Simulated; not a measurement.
# Ni4Ti4CsIO3, a composed functional: a self-consistent calculation at fixed positions

Program: an electronic-structure code (development build), plane waves with its own PAW datasets. The cell is a stack of two films. It was generated, and needn't be a real material.

## Input

Lengths are in Å, energies in eV and positions fractional. Keys for the starting density, mixing and convergence are left out.

```yaml
crystal:
  lattice:
    - [4.861823, 0.032819, -0.05177]
    - [-0.150775, 4.646115, 0.028889]
    - [-0.105912, 0.057476, 10.084229]
  atoms:
    - { symbol: Ni, position: [0.059566, 0.042973, 0.052896] }
    - { symbol: Ni, position: [0.411098, 0.905644, 0.315614] }
    - { symbol: Ni, position: [0.725611, 0.630383, 0.154692] }
    - { symbol: Ni, position: [0.031832, 0.570985, 0.421307] }
    - { symbol: Ti, position: [0.22044, 0.503066, 0.155874] }
    - { symbol: Ti, position: [0.516783, 0.445784, 0.404309] }
    - { symbol: Ti, position: [0.614322, 0.182235, 0.091331] }
    - { symbol: Ti, position: [0.901255, 0.110441, 0.318829] }
    - { symbol: Cs, position: [0.426965, 0.051043, 0.660224] }
    - { symbol: I, position: [0.895251, 0.522221, 0.874451] }
    - { symbol: O, position: [0.897827, 0.108128, 0.890668] }
    - { symbol: O, position: [0.927823, 0.557179, 0.665686] }
    - { symbol: O, position: [0.5113, 0.557954, 0.870798] }
kpoints:
  mp_grid: { grid: [4, 4, 2], shift: [0.5, 0.0, 0.5] }
magnetization:
  spin_polarized: false
scf:
  occupations: { method: fermi_dirac, width: 0.0304 }
  lower_state_search: "off"
hamiltonian:
  pseudopotentials: { kind: paw }
  xc: { exchange: { slater: 0.46, rpw86: 0.54 }, correlation: pbesol }
basis:
  ecutwfc: 420
```

## Result

- Free energy: -47923.5628 eV per cell, -3686.4279 eV per atom (its zero depends on the PAW datasets)
- Energy extrapolated to zero smearing: -47923.5376 eV per cell
- Valence electrons: 164
- k-points at the start of the run: 16
- Spin: not polarised

Electrons near each atom are the smooth valence density's integral over a sphere (radii in Å: Ni 1.38, Ti 1.40, Cs 1.40, I 1.40, O 0.95). The spheres may overlap, only waves up to 11 Å⁻¹ are summed, and the values aren't ionic charges.

| Atom | Electrons |
|---|---|
| Ni 1 | 18.09 |
| Ni 2 | 17.75 |
| Ni 3 | 17.86 |
| Ni 4 | 17.57 |
| Ti 5 | 10.99 |
| Ti 6 | 10.94 |
| Ti 7 | 11.13 |
| Ti 8 | 10.93 |
| Cs 9 | 6.67 |
| I 10 | 15.44 |
| O 11 | 5.70 |
| O 12 | 5.44 |
| O 13 | 5.61 |

Long-wave Fourier components of the smooth valence density, as its integral over the cell times exp(-iG·r), in electrons:

| h k l | d, Å | Re | Im |
|---|---|---|---|
| 0 0 1 | 10.082 | 18.3 | -45.7 |
| 0 0 2 | 5.041 | -2.67 | 13.0 |
| 1 0 0 | 4.859 | 16.6 | 13.4 |
| 0 1 0 | 4.647 | -17.6 | 6.00 |
| 1 0 -1 | 4.414 | 15.3 | 5.53 |
| 1 0 1 | 4.342 | 5.64 | 23.6 |
| 0 1 1 | 4.239 | 15.3 | -16.1 |
| 0 1 -1 | 4.202 | 1.54 | -1.63 |
| 1 0 -2 | 3.536 | 16.2 | -8.38 |
| 1 0 2 | 3.463 | 19.6 | 1.91 |
| 0 1 2 | 3.437 | -5.11 | -21.1 |
| 1 -1 0 | 3.402 | -9.72 | -11.7 |
| 0 1 -2 | 3.397 | 2.50 | -0.04 |
| 0 0 3 | 3.361 | 1.57 | -24.6 |

This state isn't known to be the ground state.
